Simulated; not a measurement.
# Fe2AlB2, PBE: a self-consistent calculation at fixed positions

Program: an electronic-structure code (development build), plane waves with its own PAW datasets. The cell is a known structure type with other elements put in, then strained and with its atoms displaced. It was generated, and needn't be a real material.

## Input

Lengths are in Å, energies in eV and positions fractional. Keys for the starting density, mixing and convergence are left out.

```yaml
crystal:
  lattice:
    - [2.73267, -0.086974, 0.047382]
    - [1.530833, -5.340491, -0.011812]
    - [-0.046979, -0.018612, -2.866781]
  atoms:
    - { symbol: Fe, position: [0.160087, 0.7168, 0.999] }
    - { symbol: Fe, position: [0.867771, 0.273673, 0.01709] }
    - { symbol: Al, position: [0.524311, 0.014359, 0.46936] }
    - { symbol: B, position: [0.283447, 0.427587, 0.496766] }
    - { symbol: B, position: [0.743329, 0.593639, 0.573395] }
kpoints:
  mp_grid: { grid: [7, 4, 6], shift: [0.0, 0.0, 0.0] }
magnetization:
  spin_polarized: false
scf:
  occupations: { method: fermi_dirac }
  lower_state_search: "off"
hamiltonian:
  pseudopotentials: { kind: paw }
  xc: pbe
basis:
  ecutwfc: 420
```

## Result

- Free energy: -9810.8523 eV per cell, -1962.1705 eV per atom (its zero depends on the PAW datasets)
- Energy extrapolated to zero smearing: -9810.7799 eV per cell
- Valence electrons: 41
- k-points at the start of the run: 86
- Spin: not polarised

Electrons near each atom are the smooth valence density's integral over a sphere (radii in Å: Fe 1.40, Al 1.40, B 1.15). The spheres may overlap, only waves up to 11 Å⁻¹ are summed, and the values aren't ionic charges.

| Atom | Electrons |
|---|---|
| Fe 1 | 16.86 |
| Fe 2 | 16.73 |
| Al 3 | 3.05 |
| B 4 | 3.77 |
| B 5 | 3.84 |

Long-wave Fourier components of the smooth valence density, as its integral over the cell times exp(-iG·r), in electrons:

| h k l | d, Å | Re | Im |
|---|---|---|---|
| 0 1 0 | 5.289 | -7.27 | -0.05 |
| 0 0 1 | 2.865 | 19.4 | -0.64 |
| 1 1 0 | 2.682 | 13.2 | -0.59 |
| 0 2 0 | 2.644 | -18.4 | -1.46 |
| 1 0 0 | 2.602 | 12.2 | -1.05 |
| 0 1 1 | 2.535 | -3.56 | -0.39 |
| 0 1 -1 | 2.504 | -0.58 | 0.20 |
| 1 2 0 | 2.226 | -14.4 | 0.14 |
| 1 -1 0 | 2.094 | -14.7 | 1.81 |
| 1 1 -1 | 1.988 | 12.0 | -0.02 |
| 1 0 -1 | 1.962 | 9.41 | -0.24 |
| 0 2 1 | 1.958 | -15.1 | -0.04 |
| 1 1 1 | 1.929 | 10.5 | -1.33 |
| 0 2 -1 | 1.929 | -15.9 | -1.80 |

This state isn't known to be the ground state.
